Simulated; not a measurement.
# Cl4Se4Nb2, PBEsol with on-site exact exchange: a self-consistent calculation at fixed positions

Program: an electronic-structure code (development build), plane waves with its own PAW datasets. The cell is strained, with displaced atoms. It was generated, and needn't be a real material.

## Input

Lengths are in Å, energies in eV and positions fractional. Keys for the starting density, mixing and convergence are left out.

```yaml
crystal:
  lattice:
    - [6.208226, -0.021377, 0.022924]
    - [-3.119137, 5.581967, -0.022659]
    - [-2.566923, 1.737883, 6.339249]
  atoms:
    - { symbol: Cl, position: [0.526866, 0.348127, 0.189724], spin: 0.0 }
    - { symbol: Cl, position: [0.437998, 0.655244, 0.775865], spin: 0.0 }
    - { symbol: Se, position: [0.89304, 0.086285, 0.654381], spin: 0.0 }
    - { symbol: Se, position: [0.062158, 0.86997, 0.297881], spin: 0.0 }
    - { symbol: Cl, position: [0.137893, 0.562186, 0.166643], spin: 0.0 }
    - { symbol: Cl, position: [0.842275, 0.473756, 0.799755], spin: 0.0 }
    - { symbol: Se, position: [0.260908, 0.052555, 0.851612], spin: 0.0 }
    - { symbol: Se, position: [0.758237, 0.968531, 0.138933], spin: 0.0 }
    - { symbol: Nb, position: [0.093319, 0.292412, 0.985859], spin: 1.0 }
    - { symbol: Nb, position: [0.885658, 0.737813, 0.98984], spin: 1.0 }
kpoints:
  mp_grid: { grid: [4, 4, 3], shift: [0.0, 0.0, 0.5] }
magnetization:
  spin_polarized: true
scf:
  occupations: { method: fermi_dirac }
hamiltonian:
  pseudopotentials: { kind: paw }
  xc: pbesol
  hubbard:
    projectors: all-electron-ortho-atomic
    sites: [{ species: Nb, l: d, exx: { coeff: 0.21 } }]
basis:
  ecutwfc: 420
```

## Result

- Free energy: -34928.9802 eV per cell, -3492.8980 eV per atom (its zero depends on the PAW datasets)
- Energy extrapolated to zero smearing: -34928.9746 eV per cell
- Valence electrons: 118
- k-points at the start of the run: 26
- Spin: collinear
- Total spin moment of the cell: about 0.0 μB

Electrons near each atom are the smooth valence density's integral over a sphere (radii in Å: Cl 1.28, Se 1.40, Nb 1.40). The spheres may overlap, only waves up to 11 Å⁻¹ are summed, and the values aren't ionic charges. The spin moments are the program's own, from other spheres that don't overlap.

| Atom | Electrons | Spin moment, μB |
|---|---|---|
| Cl 1 | 6.30 | 0.00 |
| Cl 2 | 6.29 | 0.00 |
| Se 3 | 15.15 | 0.00 |
| Se 4 | 15.56 | -0.01 |
| Cl 5 | 6.60 | 0.00 |
| Cl 6 | 6.53 | 0.00 |
| Se 7 | 15.23 | -0.01 |
| Se 8 | 15.62 | 0.01 |
| Nb 9 | 11.79 | 0.13 |
| Nb 10 | 12.03 | -0.12 |

Long-wave Fourier components of the smooth valence density, as its integral over the cell times exp(-iG·r), in electrons:

| h k l | d, Å | Re | Im |
|---|---|---|---|
| 0 0 1 | 6.352 | 35.2 | 1.21 |
| 0 1 0 | 5.378 | 27.7 | 2.82 |
| 1 0 0 | 5.286 | 35.5 | 3.65 |
| 1 -1 -1 | 5.093 | 13.1 | -2.09 |
| 1 -1 0 | 4.898 | 20.6 | 0.47 |
| 0 1 1 | 4.763 | 12.9 | 0.08 |
| 1 0 -1 | 4.567 | 0.77 | 1.27 |
| 1 0 1 | 3.696 | 8.75 | -5.17 |
| 0 1 -1 | 3.661 | -15.0 | 0.47 |
| 1 -1 -2 | 3.430 | -34.8 | 7.61 |
| 1 -1 1 | 3.255 | 0.37 | -2.16 |
| 1 -2 -1 | 3.189 | 0.38 | -8.13 |
| 1 1 0 | 3.178 | 8.25 | 7.90 |
| 0 0 2 | 3.176 | -15.6 | -4.70 |

This state isn't known to be the ground state.
